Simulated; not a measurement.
# HfHg, HSE06: a self-consistent calculation at fixed positions

Program: an electronic-structure code (development build), plane waves with its own PAW datasets. The cell is a known structure type with other elements put in, at an estimated volume. It was generated, and needn't be a real material.

## Input

Lengths are in Å, energies in eV and positions fractional. Keys for the starting density, mixing and convergence are left out.

```yaml
crystal:
  lattice:
    - [0.0, 2.674765, 2.674765]
    - [2.674765, 0.0, 2.674765]
    - [2.674765, 2.674765, 0.0]
  atoms:
    - { symbol: Hf, position: [0.0, 0.0, 0.0] }
    - { symbol: Hg, position: [0.5, 0.5, 0.5] }
kpoints:
  mp_grid: { grid: [4, 4, 4], shift: [0, 0, 0] }
magnetization:
  spin_polarized: false
scf:
  occupations: { method: fermi_dirac }
hamiltonian:
  pseudopotentials: { kind: paw }
  xc: hse06
basis:
  ecutwfc: 420
```

## Result

The hybrid ran on the mesh above. Its free energy and density were then corrected to a 6×6×6 mesh, by adding the change that a PBE run showed between the two meshes.

- Free energy: -29536.7985 eV per cell, -14768.3993 eV per atom (its zero depends on the PAW datasets)
- Valence electrons: 46
- k-points at the start of the run: 8
- Spin: not polarised

Electrons near each atom are the smooth valence density's integral over a sphere (radii in Å: Hf 1.40, Hg 1.40). The spheres may overlap, only waves up to 11 Å⁻¹ are summed, and the values aren't ionic charges.

| Atom | Electrons |
|---|---|
| Hf 1 | 24.13 |
| Hg 2 | 19.21 |

Long-wave Fourier components of the smooth valence density, as its integral over the cell times exp(-iG·r), in electrons:

| h k l | d, Å | Re | Im |
|---|---|---|---|
| 0 0 1 | 3.089 | 4.89 | 0.00 |
| 0 1 0 | 3.089 | 4.89 | 0.00 |
| 1 0 0 | 3.089 | 4.89 | 0.00 |
| 1 1 1 | 3.089 | 4.89 | 0.00 |
| 0 1 1 | 2.675 | 27.1 | 0.00 |
| 1 0 1 | 2.675 | 27.1 | 0.00 |
| 1 1 0 | 2.675 | 27.1 | 0.00 |
| 0 1 -1 | 1.891 | 18.3 | 0.00 |
| 1 0 -1 | 1.891 | 18.3 | 0.00 |
| 1 1 2 | 1.891 | 18.3 | 0.00 |
| 1 2 1 | 1.891 | 18.3 | 0.00 |
| 1 -1 0 | 1.891 | 18.3 | 0.00 |
| 2 1 1 | 1.891 | 18.3 | 0.00 |
| 0 1 2 | 1.613 | 3.91 | 0.00 |

This state isn't known to be the ground state.
